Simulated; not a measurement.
# Rb2Si2Ta2, PBEsol: a self-consistent calculation at fixed positions

Program: an electronic-structure code (development build), plane waves with its own PAW datasets. The cell is a known structure type with other elements put in, at an estimated volume. It was generated, and needn't be a real material.

## Input

Lengths are in Å, energies in eV and positions fractional. Keys for the starting density, mixing and convergence are left out.

```yaml
crystal:
  lattice:
    - [3.924388, 0.0, 0.0]
    - [0.0, 3.924388, 0.0]
    - [0.0, 0.0, 8.880349]
  atoms:
    - { symbol: Rb, position: [0.25, 0.25, 0.6117] }
    - { symbol: Rb, position: [0.75, 0.75, 0.3883] }
    - { symbol: Si, position: [0.75, 0.25, 0.0] }
    - { symbol: Si, position: [0.25, 0.75, 0.0] }
    - { symbol: Ta, position: [0.25, 0.25, 0.2558] }
    - { symbol: Ta, position: [0.75, 0.75, 0.7442] }
kpoints:
  mp_grid: { grid: [5, 5, 2], shift: [0.0, 0.0, 0.5] }
magnetization:
  spin_polarized: false
scf:
  occupations: { method: fermi_dirac }
  lower_state_search: "off"
hamiltonian:
  pseudopotentials: { kind: paw }
  xc: pbesol
basis:
  ecutwfc: 420
```

## Result

- Free energy: -27278.9478 eV per cell, -4546.4913 eV per atom (its zero depends on the PAW datasets)
- Energy extrapolated to zero smearing: -27278.8170 eV per cell
- Valence electrons: 52
- k-points at the start of the run: 6
- Spin: not polarised

Electrons near each atom are the smooth valence density's integral over a sphere (radii in Å: Rb 1.40, Si 1.40, Ta 1.40). The spheres may overlap, only waves up to 11 Å⁻¹ are summed, and the values aren't ionic charges.

| Atom | Electrons |
|---|---|
| Rb 1 | 7.71 |
| Rb 2 | 7.71 |
| Si 3 | 3.04 |
| Si 4 | 3.04 |
| Ta 5 | 10.99 |
| Ta 6 | 10.99 |

Long-wave Fourier components of the smooth valence density, as its integral over the cell times exp(-iG·r), in electrons:

| h k l | d, Å | Re | Im |
|---|---|---|---|
| 0 0 1 | 8.880 | -6.21 | 0.00 |
| 0 0 2 | 4.440 | -12.1 | 0.00 |
| 0 1 1 | 3.590 | -9.19 | 0.00 |
| 0 1 -1 | 3.590 | 9.19 | 0.00 |
| 1 0 1 | 3.590 | -9.19 | 0.00 |
| 1 0 -1 | 3.590 | 9.19 | 0.00 |
| 0 0 3 | 2.960 | 7.19 | 0.00 |
| 0 1 2 | 2.941 | -7.00 | 0.00 |
| 0 1 -2 | 2.941 | 7.00 | 0.00 |
| 1 0 2 | 2.941 | -7.00 | 0.00 |
| 1 0 -2 | 2.941 | 7.00 | 0.00 |
| 1 1 0 | 2.775 | -17.5 | 0.00 |
| 1 -1 0 | 2.775 | 17.5 | 0.00 |
| 1 1 1 | 2.649 | 6.80 | 0.00 |

This state isn't known to be the ground state.
